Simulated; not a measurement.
# EuCl2, PBE +U with spin-orbit coupling: a self-consistent calculation at fixed positions

Program: an electronic-structure code (development build), plane waves with its own PAW datasets. The cell is a known structure type with other elements put in, at an estimated volume. It was generated, and needn't be a real material.

## Input

Lengths are in Å, energies in eV and positions fractional. Keys for the starting density, mixing and convergence are left out.

```yaml
crystal:
  lattice:
    - [0.0, 3.50064389, 3.50064389]
    - [3.50064389, 0.0, 3.50064389]
    - [3.50064389, 3.50064389, 0.0]
  atoms:
    - { symbol: Eu, position: [0.0, 0.0, 0.0] }
    - { symbol: Cl, position: [0.25, 0.25, 0.25] }
    - { symbol: Cl, position: [0.75, 0.75, 0.75] }
kpoints:
  mp_grid: { grid: [5, 5, 5], shift: [0.0, 0.0, 0.0] }
magnetization:
  noncollinear: true
  spin_orbit: true
scf:
  occupations: { method: fermi_dirac }
hamiltonian:
  pseudopotentials: { kind: paw_fr }
  xc: pbe
  hubbard:
    projectors: all-electron-ortho-atomic
    sites: [{ species: Eu, l: f, u_eff: 4.14 }]
basis:
  ecutwfc: 420
```

## Result

- Free energy: -10934.4893 eV per cell, -3644.8298 eV per atom (its zero depends on the PAW datasets)
- Energy extrapolated to zero smearing: -10934.4119 eV per cell
- Valence electrons: 31
- k-points at the start of the run: 63 (the crystal's symmetry wasn't imposed)
- Spin: spinor wavefunctions, with every site's spin moment under 0.01 μB

Electrons near each atom are the smooth valence density's integral over a sphere (radii in Å: Eu 1.40, Cl 1.28). The spheres may overlap, only waves up to 11 Å⁻¹ are summed, and the values aren't ionic charges.

| Atom | Electrons |
|---|---|
| Eu 1 | 14.71 |
| Cl 2 | 6.25 |
| Cl 3 | 6.25 |

Eigenvalues of the Hubbard occupation matrices (spin and orbital together):

- Eu 1 4f: 0.00 0.00 0.00 0.00 0.01 0.01 0.45 0.45 1.00 1.00 1.00 1.00 1.00 1.00

Long-wave Fourier components of the smooth valence density, as the integral over the cell of the density times exp(-iG·r), in electrons:

| h k l | d, Å | Re | Im |
|---|---|---|---|
| 0 0 1 | 4.042 | 12.0 | 0.00 |
| 0 1 0 | 4.042 | 12.0 | 0.00 |
| 1 0 0 | 4.042 | 12.0 | 0.00 |
| 1 1 1 | 4.042 | 12.0 | 0.00 |
| 0 1 1 | 3.501 | 2.39 | 0.00 |
| 1 0 1 | 3.501 | 2.39 | 0.00 |
| 1 1 0 | 3.501 | 2.39 | 0.00 |
| 1 1 2 | 2.475 | 13.1 | 0.00 |
| 1 2 1 | 2.475 | 13.1 | 0.00 |
| 1 -1 0 | 2.475 | 13.1 | 0.00 |
| 2 1 1 | 2.475 | 13.1 | 0.00 |
| 0 1 -1 | 2.475 | 13.1 | 0.00 |
| 1 0 -1 | 2.475 | 13.1 | 0.00 |
| 2 2 1 | 2.111 | 6.58 | 0.00 |

A later search on this cell and these settings reached a state 2444 meV per atom lower, so the state above isn't the ground state.
